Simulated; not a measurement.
# F5CdSn, LDA: a self-consistent calculation at fixed positions

Program: an electronic-structure code (development build), plane waves with its own PAW datasets. The cell is a crystal's, with a point defect. It was generated, and needn't be a real material.

## Input

Lengths are in Å, energies in eV and positions fractional. Keys for the starting density, mixing and convergence are left out.

```yaml
crystal:
  lattice:
    - [5.589494, -0.008682, 0.02975]
    - [-2.802266, 4.734151, 0.00084]
    - [0.031734, -3.136905, 5.007745]
  atoms:
    - { symbol: F, position: [0.410411, 0.230339, 0.248967] }
    - { symbol: F, position: [0.02105, 0.440495, 0.242748] }
    - { symbol: F, position: [0.563257, 0.760926, 0.767232] }
    - { symbol: F, position: [0.979821, 0.567074, 0.754311] }
    - { symbol: F, position: [0.202642, 0.19327, 0.760073] }
    - { symbol: Cd, position: [0.483205, 0.974842, 0.477322] }
    - { symbol: Sn, position: [0.96444, 0.993048, 0.999784] }
kpoints:
  mp_grid: { grid: [4, 5, 4], shift: [0.5, 0.0, 0.0] }
magnetization:
  spin_polarized: false
scf:
  occupations: { method: fermi_dirac }
  lower_state_search: "off"
hamiltonian:
  pseudopotentials: { kind: paw }
  xc: lda
basis:
  ecutwfc: 420
```

## Result

- Free energy: -17964.2294 eV per cell, -2566.3185 eV per atom (its zero depends on the PAW datasets)
- Energy extrapolated to zero smearing: -17964.1951 eV per cell
- Valence electrons: 69
- k-points at the start of the run: 40
- Spin: not polarised

Electrons near each atom are the smooth valence density's integral over a sphere (radii in Å: F 0.96, Cd 1.40, Sn 1.40). The spheres may overlap, only waves up to 11 Å⁻¹ are summed, and the values aren't ionic charges.

| Atom | Electrons |
|---|---|
| F 1 | 6.57 |
| F 2 | 6.62 |
| F 3 | 6.61 |
| F 4 | 6.57 |
| F 5 | 6.59 |
| Cd 6 | 18.25 |
| Sn 7 | 12.17 |

Long-wave Fourier components of the smooth valence density, as its integral over the cell times exp(-iG·r), in electrons:

| h k l | d, Å | Re | Im |
|---|---|---|---|
| 0 0 1 | 5.018 | -4.15 | 4.13 |
| 1 0 0 | 4.594 | -2.83 | -6.55 |
| 1 -1 0 | 4.582 | -5.93 | 2.30 |
| 0 1 -1 | 4.504 | 5.48 | -1.53 |
| 1 -1 1 | 4.069 | 20.5 | 9.44 |
| 1 0 -1 | 4.027 | 26.3 | -0.01 |
| 0 1 0 | 4.017 | 17.0 | -2.66 |
| 1 0 1 | 2.981 | 19.4 | 6.14 |
| 1 -1 -1 | 2.958 | 25.2 | -5.58 |
| 0 1 -2 | 2.936 | 28.9 | 3.11 |
| 2 -1 0 | 2.795 | 4.83 | -2.70 |
| 1 -2 1 | 2.750 | 10.9 | 2.03 |
| 1 1 -1 | 2.743 | 9.84 | 5.92 |
| 1 -1 2 | 2.560 | -5.52 | -0.03 |

This state isn't known to be the ground state.
